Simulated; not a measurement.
# Ag2Cd2, HSE06: a self-consistent calculation at fixed positions

Program: an electronic-structure code (development build), plane waves with its own PAW datasets. The cell is strained, with displaced atoms. It was generated, and needn't be a real material.

## Input

Lengths are in Å, energies in eV and positions fractional. Keys for the starting density, mixing and convergence are left out.

```yaml
crystal:
  lattice:
    - [6.411048, -0.132414, -0.019086]
    - [-0.066207, 3.328593, -0.028521]
    - [-0.009543, -0.028521, 3.294972]
  atoms:
    - { symbol: Ag, position: [0.972902, 0.931126, 0.977044] }
    - { symbol: Ag, position: [0.487617, 0.974683, 0.966456] }
    - { symbol: Cd, position: [0.249364, 0.532876, 0.493362] }
    - { symbol: Cd, position: [0.774805, 0.523249, 0.454261] }
kpoints:
  mp_grid: { grid: [2, 4, 4], shift: [0, 0, 0] }
magnetization:
  spin_polarized: false
scf:
  occupations: { method: cold, width: 0.0829 }
hamiltonian:
  pseudopotentials: { kind: paw }
  xc: hse06
basis:
  ecutwfc: 420
```

## Result

The hybrid ran on the mesh above. Its free energy and density were then corrected to a 3×5×6 mesh, by adding the change that a PBE run showed between the two meshes.

- Free energy: -31703.2262 eV per cell, -7925.8065 eV per atom (its zero depends on the PAW datasets)
- Valence electrons: 78
- k-points at the start of the run: 20
- Spin: not polarised

Electrons near each atom are the smooth valence density's integral over a sphere (radii in Å: Ag 1.40, Cd 1.40). The spheres may overlap, only waves up to 11 Å⁻¹ are summed, and the values aren't ionic charges.

| Atom | Electrons |
|---|---|
| Ag 1 | 18.35 |
| Ag 2 | 18.17 |
| Cd 3 | 18.87 |
| Cd 4 | 19.00 |

Long-wave Fourier components of the smooth valence density, as its integral over the cell times exp(-iG·r), in electrons:

| h k l | d, Å | Re | Im |
|---|---|---|---|
| 1 0 0 | 6.407 | 2.68 | 1.36 |
| 0 1 0 | 3.326 | -2.57 | 12.9 |
| 0 0 1 | 3.295 | -1.44 | 0.12 |
| 2 0 0 | 3.204 | -1.85 | 10.7 |
| 1 -1 0 | 3.002 | -3.35 | -2.57 |
| 1 0 -1 | 2.938 | -5.10 | 3.26 |
| 1 0 1 | 2.922 | 1.03 | 0.40 |
| 1 1 0 | 2.904 | -3.12 | 4.45 |
| 0 1 -1 | 2.361 | 40.7 | -4.99 |
| 2 -1 0 | 2.356 | 42.0 | -0.45 |
| 0 1 1 | 2.321 | 39.2 | 8.84 |
| 2 0 -1 | 2.304 | 39.4 | -5.06 |
| 2 0 1 | 2.289 | 39.4 | 8.41 |
| 2 1 0 | 2.262 | 36.1 | 3.04 |

This state isn't known to be the ground state.
